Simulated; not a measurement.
# I2H4As6Bi6Au12, a composed functional: a self-consistent calculation at fixed positions

Program: an electronic-structure code (development build), plane waves with its own PAW datasets. The cell is a stack of two films. It was generated, and needn't be a real material.

## Input

Lengths are in Å, energies in eV and positions fractional. Keys for the starting density, mixing and convergence are left out.

```yaml
crystal:
  lattice:
    - [5.59428, 0.07435, -0.258985]
    - [0.184098, 8.867556, 0.124473]
    - [-0.582306, 0.184623, 12.31171]
  atoms:
    - { symbol: I, position: [0.789742, 0.387376, 0.148679] }
    - { symbol: I, position: [0.006463, 0.990704, 0.052519] }
    - { symbol: H, position: [0.318072, 0.401972, 0.165145] }
    - { symbol: H, position: [0.079492, 0.824543, 0.238949] }
    - { symbol: H, position: [0.867692, 0.141365, 0.325865] }
    - { symbol: H, position: [0.473124, 0.971421, 0.03543] }
    - { symbol: As, position: [0.421258, 0.900536, 0.339649] }
    - { symbol: As, position: [0.2361, 0.637296, 0.1167] }
    - { symbol: As, position: [0.273105, 0.214969, 0.308746] }
    - { symbol: As, position: [0.67937, 0.744983, 0.268149] }
    - { symbol: As, position: [0.570188, 0.738881, 0.083038] }
    - { symbol: As, position: [0.516511, 0.072184, 0.233082] }
    - { symbol: Bi, position: [0.743405, 0.862625, 0.541389] }
    - { symbol: Bi, position: [0.253148, 0.358401, 0.727846] }
    - { symbol: Bi, position: [0.750305, 0.867092, 0.924181] }
    - { symbol: Bi, position: [0.253109, 0.112866, 0.545838] }
    - { symbol: Bi, position: [0.759312, 0.617648, 0.731629] }
    - { symbol: Bi, position: [0.262752, 0.116491, 0.921091] }
    - { symbol: Au, position: [0.993194, 0.485651, 0.546832] }
    - { symbol: Au, position: [0.511001, 0.981089, 0.734485] }
    - { symbol: Au, position: [0.994707, 0.491455, 0.92303] }
    - { symbol: Au, position: [0.766991, 0.24023, 0.447237] }
    - { symbol: Au, position: [0.254357, 0.735899, 0.640606] }
    - { symbol: Au, position: [0.757877, 0.228686, 0.825486] }
    - { symbol: Au, position: [0.267154, 0.736191, 0.444292] }
    - { symbol: Au, position: [0.75921, 0.232342, 0.64249] }
    - { symbol: Au, position: [0.263354, 0.73455, 0.830068] }
    - { symbol: Au, position: [0.506851, 0.483845, 0.545871] }
    - { symbol: Au, position: [0.00836, 0.991452, 0.730264] }
    - { symbol: Au, position: [0.509975, 0.489947, 0.924086] }
kpoints:
  mp_grid: { grid: [3, 2, 2], shift: [0.5, 0.0, 0.0] }
magnetization:
  spin_polarized: false
scf:
  occupations: { method: methfessel_paxton, width: 0.0432 }
  lower_state_search: "off"
hamiltonian:
  pseudopotentials: { kind: paw }
  xc: { exchange: { slater: 0.86, rpw86: 0.14 }, correlation: pbe }
basis:
  ecutwfc: 420
```

## Result

- Free energy: -269632.6202 eV per cell, -8987.7540 eV per atom (its zero depends on the PAW datasets)
- Energy extrapolated to zero smearing: -269632.6202 eV per cell
- Valence electrons: 446
- k-points at the start of the run: 8
- Spin: not polarised

Electrons near each atom are the smooth valence density's integral over a sphere (radii in Å: I 1.40, H 0.66, As 1.40, Bi 1.40, Au 1.40). The spheres may overlap, only waves up to 11 Å⁻¹ are summed, and the values aren't ionic charges.

| Atom | Electrons |
|---|---|
| I 1 | 14.95 |
| I 2 | 15.44 |
| H 3 | 0.44 |
| H 4 | 0.45 |
| H 5 | 0.52 |
| H 6 | 0.55 |
| As 7 | 15.00 |
| As 8 | 13.96 |
| As 9 | 14.06 |
| As 10 | 14.16 |
| As 11 | 14.47 |
| As 12 | 14.53 |
| Bi 13 | 12.76 |
| Bi 14 | 12.82 |
| Bi 15 | 13.19 |
| Bi 16 | 12.77 |
| Bi 17 | 12.81 |
| Bi 18 | 12.96 |
| Au 19 | 17.85 |
| Au 20 | 17.98 |
| Au 21 | 17.78 |
| Au 22 | 17.93 |
| Au 23 | 18.20 |
| Au 24 | 18.11 |
| Au 25 | 18.15 |
| Au 26 | 18.36 |
| Au 27 | 18.04 |
| Au 28 | 17.84 |
| Au 29 | 17.98 |
| Au 30 | 17.80 |

Long-wave Fourier components of the smooth valence density, as its integral over the cell times exp(-iG·r), in electrons:

| h k l | d, Å | Re | Im |
|---|---|---|---|
| 0 0 1 | 12.267 | -16.6 | 69.1 |
| 0 1 0 | 8.861 | 6.32 | 16.3 |
| 0 1 1 | 7.292 | 2.60 | 6.29 |
| 0 1 -1 | 7.079 | -13.8 | 22.9 |
| 0 0 2 | 6.134 | -1.32 | -8.07 |
| 1 0 0 | 5.573 | -26.1 | 2.49 |
| 1 0 -1 | 5.264 | 10.8 | -17.8 |
| 0 1 2 | 5.119 | -32.9 | 20.4 |
| 0 1 -2 | 4.971 | -50.5 | -5.89 |
| 1 0 1 | 4.903 | 8.01 | 34.4 |
| 1 1 0 | 4.796 | 28.1 | -28.2 |
| 1 -1 0 | 4.642 | -47.8 | 16.7 |
| 1 1 -1 | 4.567 | 11.6 | -36.7 |
| 1 -1 -1 | 4.485 | 33.8 | 8.60 |

This state isn't known to be the ground state.
